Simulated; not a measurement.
# K6Bi2, PBE: a self-consistent calculation at fixed positions

Program: an electronic-structure code (development build), plane waves with its own PAW datasets. The cell is a crystal's, with a point defect. It was generated, and needn't be a real material.

## Input

Lengths are in Å, energies in eV and positions fractional. Keys for the starting density, mixing and convergence are left out.

```yaml
crystal:
  lattice:
    - [3.095485, 5.358896, 0.005138]
    - [-3.096422, 5.359437, 0.004115]
    - [0.00181, 0.009453, 10.961572]
  atoms:
    - { symbol: K, position: [0.374464, 0.313773, 0.259533] }
    - { symbol: Bi, position: [0.663302, 0.662065, 0.756931] }
    - { symbol: K, position: [0.945171, 0.040206, 0.246255] }
    - { symbol: K, position: [0.000271, 0.967504, 0.743736] }
    - { symbol: K, position: [0.340436, 0.309498, 0.57661] }
    - { symbol: K, position: [0.662781, 0.649532, 0.095495] }
    - { symbol: Bi, position: [0.334935, 0.342873, 0.933696] }
    - { symbol: K, position: [0.683796, 0.640412, 0.427013] }
kpoints:
  mp_grid: { grid: [4, 4, 2], shift: [0.0, 0.0, 0.5] }
magnetization:
  spin_polarized: false
scf:
  occupations: { method: cold, width: 0.0132 }
  lower_state_search: "off"
hamiltonian:
  pseudopotentials: { kind: paw }
  xc: pbe
basis:
  ecutwfc: 420
```

## Result

- Free energy: -34018.7918 eV per cell, -4252.3490 eV per atom (its zero depends on the PAW datasets)
- Energy extrapolated to zero smearing: -34018.7918 eV per cell
- Valence electrons: 84
- k-points at the start of the run: 16
- Spin: not polarised

Electrons near each atom are the smooth valence density's integral over a sphere (radii in Å: K 1.40, Bi 1.40). The spheres may overlap, only waves up to 11 Å⁻¹ are summed, and the values aren't ionic charges.

| Atom | Electrons |
|---|---|
| K 1 | 7.87 |
| Bi 2 | 12.78 |
| K 3 | 7.85 |
| K 4 | 7.83 |
| K 5 | 7.82 |
| K 6 | 7.83 |
| Bi 7 | 12.73 |
| K 8 | 7.85 |

Long-wave Fourier components of the smooth valence density, as the integral over the cell of the density times exp(-iG·r), in electrons:

| h k l | d, Å | Re | Im |
|---|---|---|---|
| 0 0 1 | 10.962 | 4.99 | 7.11 |
| 0 0 2 | 5.481 | -14.3 | 3.09 |
| 0 1 0 | 5.362 | -13.2 | -1.97 |
| 1 0 0 | 5.361 | -14.0 | 3.86 |
| 1 1 0 | 5.359 | -9.54 | 1.55 |
| 1 0 1 | 4.818 | -2.39 | -5.61 |
| 1 1 1 | 4.818 | 2.15 | 0.24 |
| 0 1 1 | 4.818 | -10.1 | -5.47 |
| 0 1 -1 | 4.816 | 3.59 | 0.13 |
| 1 0 -1 | 4.814 | -2.98 | -2.42 |
| 1 1 -1 | 4.811 | -3.49 | 7.86 |
| 1 1 2 | 3.835 | -15.7 | 3.28 |
| 1 0 2 | 3.835 | -7.81 | -11.2 |
| 0 1 2 | 3.834 | -10.5 | -10.0 |

This state isn't known to be the ground state.
